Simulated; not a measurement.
# Zn8S7, r2SCAN: a self-consistent calculation at fixed positions

Program: an electronic-structure code (development build), plane waves with its own PAW datasets. The cell is a crystal's, with a point defect. It was generated, and needn't be a real material.

## Input

Lengths are in Å, energies in eV and positions fractional. Keys for the starting density, mixing and convergence are left out.

```yaml
crystal:
  lattice:
    - [0.0, 5.39275002, 5.39275002]
    - [5.39275002, 0.0, 5.39275002]
    - [5.39275002, 5.39275002, 0.0]
  atoms:
    - { symbol: Zn, position: [0.0, 0.0, 0.0] }
    - { symbol: Zn, position: [0.0, 0.0, 0.5] }
    - { symbol: Zn, position: [0.0, 0.5, 0.0] }
    - { symbol: Zn, position: [0.015843654, 0.494718782, 0.494718782], spin: 0.25 }
    - { symbol: Zn, position: [0.5, 0.0, 0.0] }
    - { symbol: Zn, position: [0.494718782, 0.015843654, 0.494718782], spin: 0.25 }
    - { symbol: Zn, position: [0.494718782, 0.494718782, 0.015843654], spin: 0.25 }
    - { symbol: Zn, position: [0.494718782, 0.494718782, 0.494718782], spin: 0.25 }
    - { symbol: S, position: [0.125, 0.125, 0.125] }
    - { symbol: S, position: [0.125, 0.125, 0.625] }
    - { symbol: S, position: [0.125, 0.625, 0.125] }
    - { symbol: S, position: [0.125, 0.625, 0.625] }
    - { symbol: S, position: [0.625, 0.125, 0.125] }
    - { symbol: S, position: [0.625, 0.125, 0.625] }
    - { symbol: S, position: [0.625, 0.625, 0.125] }
kpoints:
  mp_grid: { grid: [3, 3, 3], shift: [0.0, 0.0, 0.0] }
magnetization:
  spin_polarized: true
scf:
  occupations: { method: fermi_dirac }
hamiltonian:
  pseudopotentials: { kind: paw }
  xc: r2scan
basis:
  ecutwfc: 500
total_charge: 1
```

## Result

- Free energy: -32963.7423 eV per cell, -2197.5828 eV per atom (its zero depends on the PAW datasets)
- Energy extrapolated to zero smearing: -32963.7264 eV per cell
- Valence electrons: 137
- k-points at the start of the run: 4
- Spin: collinear, with every site's spin moment under 0.01 μB

Electrons near each atom are the smooth valence density's integral over a sphere (radii in Å: Zn 1.40, S 1.32). The spheres may overlap, only waves up to 11 Å⁻¹ are summed, and the values aren't ionic charges.

| Atom | Electrons |
|---|---|
| Zn 1 | 11.44 |
| Zn 2 | 11.44 |
| Zn 3 | 11.44 |
| Zn 4 | 11.30 |
| Zn 5 | 11.44 |
| Zn 6 | 11.30 |
| Zn 7 | 11.30 |
| Zn 8 | 11.30 |
| S 9 | 5.46 |
| S 10 | 5.45 |
| S 11 | 5.45 |
| S 12 | 5.45 |
| S 13 | 5.45 |
| S 14 | 5.45 |
| S 15 | 5.45 |

Long-wave Fourier components of the smooth valence density, as its integral over the cell times exp(-iG·r), in electrons:

| h k l | d, Å | Re | Im |
|---|---|---|---|
| 0 0 1 | 6.227 | 3.60 | -5.74 |
| 0 1 0 | 6.227 | 3.60 | -5.74 |
| 1 0 0 | 6.227 | 3.60 | -5.74 |
| 1 1 1 | 6.227 | -3.60 | -5.74 |
| 0 1 1 | 5.393 | 0.00 | 7.46 |
| 1 0 1 | 5.393 | 0.00 | 7.46 |
| 1 1 0 | 5.393 | 0.00 | 7.46 |
| 0 1 -1 | 3.813 | -3.53 | 0.00 |
| 1 0 -1 | 3.813 | -3.53 | 0.00 |
| 1 1 2 | 3.813 | 3.53 | 0.00 |
| 1 2 1 | 3.813 | 3.53 | 0.00 |
| 1 -1 0 | 3.813 | -3.53 | 0.00 |
| 2 1 1 | 3.813 | 3.53 | 0.00 |
| 0 1 2 | 3.252 | -1.91 | -2.71 |

This state isn't known to be the ground state.
